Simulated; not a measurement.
# OCNSH, PBE: a self-consistent calculation at fixed positions

Program: an electronic-structure code (development build), plane waves with its own PAW datasets. The system is an isolated atom, molecule or cluster in a periodic box.

## Input

Lengths are in Å, energies in eV and positions fractional. Keys for the starting density, mixing and convergence are left out.

```yaml
crystal:
  lattice:
    - [9.663768, 0.0, 0.0]
    - [0.0, 10.052748, 0.0]
    - [0.0, 0.0, 10.487105]
  atoms:
    - { symbol: O, position: [0.405583494, 0.441104795, 0.373284492] }
    - { symbol: C, position: [0.456998286, 0.521833082, 0.445065508] }
    - { symbol: "N", position: [0.589220187, 0.488679057, 0.510793882] }
    - { symbol: S, position: [0.594912287, 0.389413321, 0.626715508] }
    - { symbol: H, position: [0.405087713, 0.610586679, 0.473226787] }
kpoints:
  mp_grid: { grid: [1, 1, 1], shift: [0.0, 0.0, 0.0] }
magnetization:
  spin_polarized: false
scf:
  occupations: { method: fermi_dirac }
  lower_state_search: "off"
hamiltonian:
  pseudopotentials: { kind: paw }
  xc: pbe
basis:
  ecutwfc: 420
```

## Result

- Free energy: -2116.6822 eV per cell, -423.3364 eV per atom (its zero depends on the PAW datasets)
- Energy extrapolated to zero smearing: -2116.6144 eV per cell
- Valence electrons: 22
- k-points at the start of the run: 1
- Spin: not polarised

Electrons near each atom are the smooth valence density's integral over a sphere (radii in Å: O 0.95, C 1.06, N 1.02, S 1.32, H 0.66). The spheres may overlap, only waves up to 11 Å⁻¹ are summed, and the values aren't ionic charges.

| Atom | Electrons |
|---|---|
| O 1 | 5.91 |
| C 2 | 5.13 |
| N 3 | 5.10 |
| S 4 | 5.67 |
| H 5 | 0.90 |

Long-wave Fourier components of the smooth valence density, as its integral over the cell times exp(-iG·r), in electrons:

| h k l | d, Å | Re | Im |
|---|---|---|---|
| 0 0 1 | 10.487 | -17.3 | -1.43 |
| 0 1 0 | 10.053 | -19.0 | -5.01 |
| 1 0 0 | 9.664 | -17.7 | 0.84 |
| 0 1 1 | 7.257 | 16.2 | 5.17 |
| 0 1 -1 | 7.257 | 14.0 | 1.09 |
| 1 0 1 | 7.107 | 9.10 | 0.52 |
| 1 0 -1 | 7.107 | 18.9 | -2.36 |
| 1 1 0 | 6.967 | 16.6 | 3.42 |
| 1 -1 0 | 6.967 | 14.2 | -4.18 |
| 1 1 1 | 5.803 | -9.93 | -1.65 |
| 1 1 -1 | 5.803 | -16.5 | -1.79 |
| 1 -1 1 | 5.803 | -6.56 | -0.80 |
| 1 -1 -1 | 5.803 | -16.3 | 6.80 |
| 0 0 2 | 5.244 | 7.26 | 2.71 |

This state isn't known to be the ground state.
